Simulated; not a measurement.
# Mn2C2O6, PBE +U: a self-consistent calculation at fixed positions

Program: an electronic-structure code (development build), plane waves with its own PAW datasets. The cell is a slab in vacuum. It was generated, and needn't be a real material.

## Input

Lengths are in Å, energies in eV and positions fractional. Keys for the starting density, mixing and convergence are left out.

```yaml
crystal:
  lattice:
    - [5.8109, 0.0, 0.0]
    - [-0.019694, 4.696188, 0.0]
    - [0.0, 0.0, 12.317443]
  atoms:
    - { symbol: Mn, position: [0.970801, 0.938475, 0.024512], spin: 4.5 }
    - { symbol: Mn, position: [0.472782, 0.437537, 0.026289], spin: -4.5 }
    - { symbol: C, position: [0.536026, 0.930229, 0.17922] }
    - { symbol: C, position: [0.047107, 0.413772, 0.176405] }
    - { symbol: O, position: [0.573145, 0.204239, 0.179848] }
    - { symbol: O, position: [0.44928, 0.808099, 0.260562] }
    - { symbol: O, position: [0.648307, 0.842234, 0.106905] }
    - { symbol: O, position: [0.051377, 0.170085, 0.181286] }
    - { symbol: O, position: [0.105727, 0.565886, 0.099185] }
    - { symbol: O, position: [0.95868, 0.566371, 0.257373] }
kpoints:
  mp_grid: { grid: [3, 4, 1], shift: [0.0, 0.5, 0.0] }
magnetization:
  spin_polarized: true
scf:
  occupations: { method: fermi_dirac }
hamiltonian:
  pseudopotentials: { kind: paw }
  xc: pbe
  hubbard: { projectors: atomic, sites: [{ species: Mn, l: d, u_eff: 2.07 }] }
basis:
  ecutwfc: 420
```

## Result

- Free energy: -11692.4190 eV per cell, -1169.2419 eV per atom (its zero depends on the PAW datasets)
- Energy extrapolated to zero smearing: -11692.3402 eV per cell
- Valence electrons: 74
- k-points at the start of the run: 6
- Spin: collinear
- Total spin moment of the cell: about 1.4 μB

Electrons near each atom are the smooth valence density's integral over a sphere (radii in Å: Mn 1.40, C 1.06, O 0.95). The spheres may overlap, only waves up to 11 Å⁻¹ are summed, and the values aren't ionic charges. The spin moments are the program's own, from other spheres that don't overlap.

| Atom | Electrons | Spin moment, μB |
|---|---|---|
| Mn 1 | 13.71 | 4.17 |
| Mn 2 | 13.57 | -4.31 |
| C 3 | 6.50 | -0.01 |
| C 4 | 6.67 | -0.01 |
| O 5 | 5.84 | 0.13 |
| O 6 | 5.83 | 0.14 |
| O 7 | 6.13 | 0.03 |
| O 8 | 6.13 | 0.05 |
| O 9 | 6.03 | 0.07 |
| O 10 | 5.67 | 0.38 |

Long-wave Fourier components of the smooth valence density, as the integral over the cell of the density times exp(-iG·r), in electrons:

| h k l | d, Å | Re | Im |
|---|---|---|---|
| 0 0 1 | 12.317 | 45.4 | -41.3 |
| 0 0 2 | 6.159 | 5.73 | -31.6 |
| 1 0 0 | 5.811 | 1.33 | 1.35 |
| 1 0 1 | 5.255 | 2.06 | 0.55 |
| 1 0 -1 | 5.255 | 0.29 | 1.71 |
| 0 1 0 | 4.696 | -0.65 | 3.61 |
| 0 1 1 | 4.388 | 2.21 | 0.66 |
| 0 1 -1 | 4.388 | -1.78 | 0.14 |
| 1 0 2 | 4.226 | 2.02 | -0.89 |
| 1 0 -2 | 4.226 | -1.03 | 1.05 |
| 0 0 3 | 4.106 | 3.98 | -6.70 |
| 0 1 2 | 3.734 | -2.77 | -0.33 |
| 0 1 -2 | 3.734 | 1.57 | 2.15 |
| 1 -1 0 | 3.660 | 8.88 | 4.84 |

This state isn't known to be the ground state.
